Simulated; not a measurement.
# Cd4As3Na4, a composed functional: a self-consistent calculation at fixed positions

Program: an electronic-structure code (development build), plane waves with its own PAW datasets. The cell is a crystal's, with a point defect. It was generated, and needn't be a real material.

## Input

Lengths are in Å, energies in eV and positions fractional. Keys for the starting density, mixing and convergence are left out.

```yaml
crystal:
  lattice:
    - [7.474547, 0.140196, 0.065508]
    - [0.082737, 4.312392, -0.123429]
    - [0.069555, -0.222067, 8.067501]
  atoms:
    - { symbol: Cd, position: [0.349072, 0.710264, 0.083425] }
    - { symbol: Cd, position: [0.11119, 0.24298, 0.585489] }
    - { symbol: Cd, position: [0.869, 0.751365, 0.429288] }
    - { symbol: Cd, position: [0.643918, 0.193955, 0.902477] }
    - { symbol: As, position: [0.737972, 0.741477, 0.104602] }
    - { symbol: As, position: [0.220326, 0.749604, 0.396718] }
    - { symbol: As, position: [0.260597, 0.25133, 0.912645] }
    - { symbol: Na, position: [0.484848, 0.760988, 0.663841] }
    - { symbol: Na, position: [0.015216, 0.241515, 0.194275] }
    - { symbol: Na, position: [0.975414, 0.750907, 0.82081] }
    - { symbol: Na, position: [0.478787, 0.242807, 0.316651] }
kpoints:
  mp_grid: { grid: [3, 4, 3], shift: [0.5, 0.5, 0.5] }
magnetization:
  spin_polarized: false
scf:
  occupations: { method: fermi_dirac, width: 0.0153 }
  lower_state_search: "off"
hamiltonian:
  pseudopotentials: { kind: paw }
  xc:
    exchange: { pbe: { weight: 1.0, kappa: 0.703, mu: 0.2595 } }
    correlation: pbesol
basis:
  ecutwfc: 420
```

## Result

- Free energy: -53777.0004 eV per cell, -4888.8182 eV per atom (its zero depends on the PAW datasets)
- Energy extrapolated to zero smearing: -53776.9984 eV per cell
- Valence electrons: 161
- k-points at the start of the run: 18
- Spin: not polarised

Electrons near each atom are the smooth valence density's integral over a sphere (radii in Å: Cd 1.40, As 1.40, Na 1.40). The spheres may overlap, only waves up to 11 Å⁻¹ are summed, and the values aren't ionic charges.

| Atom | Electrons |
|---|---|
| Cd 1 | 18.85 |
| Cd 2 | 18.75 |
| Cd 3 | 18.76 |
| Cd 4 | 18.73 |
| As 5 | 14.00 |
| As 6 | 14.16 |
| As 7 | 14.10 |
| Na 8 | 8.27 |
| Na 9 | 8.33 |
| Na 10 | 8.32 |
| Na 11 | 8.29 |

Long-wave Fourier components of the smooth valence density, as its integral over the cell times exp(-iG·r), in electrons:

| h k l | d, Å | Re | Im |
|---|---|---|---|
| 0 0 1 | 8.057 | 9.25 | -7.63 |
| 1 0 0 | 7.470 | 5.17 | -13.9 |
| 1 0 1 | 5.530 | -28.9 | 7.00 |
| 1 0 -1 | 5.426 | -31.0 | 8.18 |
| 0 1 0 | 4.305 | 2.97 | 12.7 |
| 0 0 2 | 4.028 | 23.7 | 10.0 |
| 0 1 -1 | 3.890 | -25.1 | -15.3 |
| 1 1 0 | 3.794 | -12.3 | 7.13 |
| 2 0 0 | 3.735 | -12.6 | -0.40 |
| 0 1 1 | 3.711 | 23.5 | -4.26 |
| 1 -1 0 | 3.669 | 10.4 | 5.41 |
| 1 0 2 | 3.574 | -5.48 | -3.52 |
| 1 0 -2 | 3.518 | 10.7 | -4.86 |
| 1 1 -1 | 3.487 | 8.86 | 13.3 |

This state isn't known to be the ground state.
